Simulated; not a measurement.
# Cd, PBE with spin-orbit coupling: a self-consistent calculation at fixed positions

Program: an electronic-structure code (development build), plane waves with its own PAW datasets. The cell is a known structure type with other elements put in, at an estimated volume. It was generated, and needn't be a real material.

## Input

Lengths are in Å, energies in eV and positions fractional. Keys for the starting density, mixing and convergence are left out.

```yaml
crystal:
  lattice:
    - [0.0, 2.231149, 2.231149]
    - [2.231149, 0.0, 2.231149]
    - [2.231149, 2.231149, 0.0]
  atoms:
    - { symbol: Cd, position: [0.0, 0.0, 0.0] }
kpoints:
  mp_grid: { grid: [7, 7, 7], shift: [0.0, 0.0, 0.0] }
magnetization:
  noncollinear: true
  spin_orbit: true
scf:
  occupations: { method: cold, width: 0.1362 }
hamiltonian:
  pseudopotentials: { kind: paw_fr }
  xc: pbe
basis:
  ecutwfc: 420
```

## Result

- Free energy: -8257.1690 eV per cell, -8257.1690 eV per atom (its zero depends on the PAW datasets)
- Energy extrapolated to zero smearing: -8257.1693 eV per cell
- Valence electrons: 20
- k-points at the start of the run: 20
- Spin: spinor wavefunctions, with every site's spin moment under 0.01 μB

Electrons near each atom are the smooth valence density's integral over a sphere (radii in Å: Cd 1.40). The spheres may overlap, only waves up to 11 Å⁻¹ are summed, and the values aren't ionic charges.

| Atom | Electrons |
|---|---|
| Cd 1 | 18.70 |

Long-wave Fourier components of the smooth valence density, as its integral over the cell times exp(-iG·r), in electrons:

| h k l | d, Å | Re | Im |
|---|---|---|---|
| 0 0 1 | 2.576 | 12.0 | 0.00 |
| 0 1 0 | 2.576 | 12.0 | 0.00 |
| 1 0 0 | 2.576 | 12.0 | 0.00 |
| 1 1 1 | 2.576 | 12.0 | 0.00 |
| 0 1 1 | 2.231 | 10.4 | 0.00 |
| 1 0 1 | 2.231 | 10.4 | 0.00 |
| 1 1 0 | 2.231 | 10.4 | 0.00 |
| 0 1 -1 | 1.578 | 6.48 | 0.00 |
| 1 0 -1 | 1.578 | 6.48 | 0.00 |
| 1 1 2 | 1.578 | 6.48 | 0.00 |
| 1 2 1 | 1.578 | 6.48 | 0.00 |
| 1 -1 0 | 1.578 | 6.48 | 0.00 |
| 2 1 1 | 1.578 | 6.48 | 0.00 |
| 0 1 2 | 1.345 | 4.61 | 0.00 |

This state isn't known to be the ground state.
